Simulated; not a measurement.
# In6Er2Sn3Hg, a composed functional: a self-consistent calculation at fixed positions

Program: an electronic-structure code (development build), plane waves with its own PAW datasets. The cell is a stack of two films. It was generated, and needn't be a real material.

## Input

Lengths are in Å, energies in eV and positions fractional. Keys for the starting density, mixing and convergence are left out.

```yaml
crystal:
  lattice:
    - [4.554709, -0.01309, -0.013529]
    - [0.01309, -4.611372, -0.034869]
    - [-0.042819, 0.11036, 14.502502]
  atoms:
    - { symbol: In, position: [0.951167, 0.497948, 0.086984] }
    - { symbol: In, position: [0.971051, 0.480074, 0.376238] }
    - { symbol: In, position: [0.832845, 0.991614, 0.236921] }
    - { symbol: In, position: [0.928773, 0.986595, 0.540664] }
    - { symbol: In, position: [0.406147, 0.502831, 0.224604] }
    - { symbol: In, position: [0.480082, 0.467504, 0.550225] }
    - { symbol: Er, position: [0.39152, 0.967592, 0.099277] }
    - { symbol: Er, position: [0.395338, 0.969258, 0.390022] }
    - { symbol: Sn, position: [0.091273, 0.212543, 0.891721] }
    - { symbol: Sn, position: [0.569919, 0.692602, 0.912405] }
    - { symbol: Sn, position: [0.083773, 0.751573, 0.743549] }
    - { symbol: Hg, position: [0.59684, 0.166878, 0.732598] }
kpoints:
  mp_grid: { grid: [4, 4, 2], shift: [0.5, 0.5, 0.0] }
magnetization:
  spin_polarized: false
scf:
  occupations: { method: fermi_dirac, width: 0.1063 }
  lower_state_search: "off"
hamiltonian:
  pseudopotentials: { kind: paw }
  xc:
    exchange: { pbe: { weight: 1.0, kappa: 0.954, mu: 0.2201 } }
    correlation: pbe
basis:
  ecutwfc: 420
```

## Result

- Free energy: -89688.5857 eV per cell, -7474.0488 eV per atom (its zero depends on the PAW datasets)
- Energy extrapolated to zero smearing: -89687.9535 eV per cell
- Valence electrons: 184
- k-points at the start of the run: 16
- Spin: not polarised

Electrons near each atom are the smooth valence density's integral over a sphere (radii in Å: In 1.40, Er 1.40, Sn 1.40, Hg 1.40). The spheres may overlap, only waves up to 11 Å⁻¹ are summed, and the values aren't ionic charges.

| Atom | Electrons |
|---|---|
| In 1 | 11.54 |
| In 2 | 11.53 |
| In 3 | 11.62 |
| In 4 | 11.44 |
| In 5 | 11.64 |
| In 6 | 11.40 |
| Er 7 | 20.16 |
| Er 8 | 20.09 |
| Sn 9 | 12.17 |
| Sn 10 | 12.17 |
| Sn 11 | 12.14 |
| Hg 12 | 18.58 |

Long-wave Fourier components of the smooth valence density, as its integral over the cell times exp(-iG·r), in electrons:

| h k l | d, Å | Re | Im |
|---|---|---|---|
| 0 0 1 | 14.501 | 0.97 | -11.0 |
| 0 0 2 | 7.250 | -9.34 | 2.29 |
| 0 0 3 | 4.834 | -10.1 | -22.3 |
| 0 1 0 | 4.611 | 22.3 | 1.63 |
| 1 0 0 | 4.555 | -17.6 | -8.70 |
| 0 1 -1 | 4.413 | -12.9 | 6.06 |
| 0 1 1 | 4.375 | 4.89 | 1.42 |
| 1 0 -1 | 4.353 | 11.0 | -8.36 |
| 1 0 1 | 4.338 | -10.3 | 0.55 |
| 0 1 -2 | 3.918 | -3.88 | 5.85 |
| 1 0 -2 | 3.867 | -3.36 | -12.7 |
| 0 1 2 | 3.864 | -4.47 | 4.49 |
| 1 0 2 | 3.847 | 6.08 | -1.38 |
| 0 0 4 | 3.625 | -11.2 | 0.70 |

This state isn't known to be the ground state.
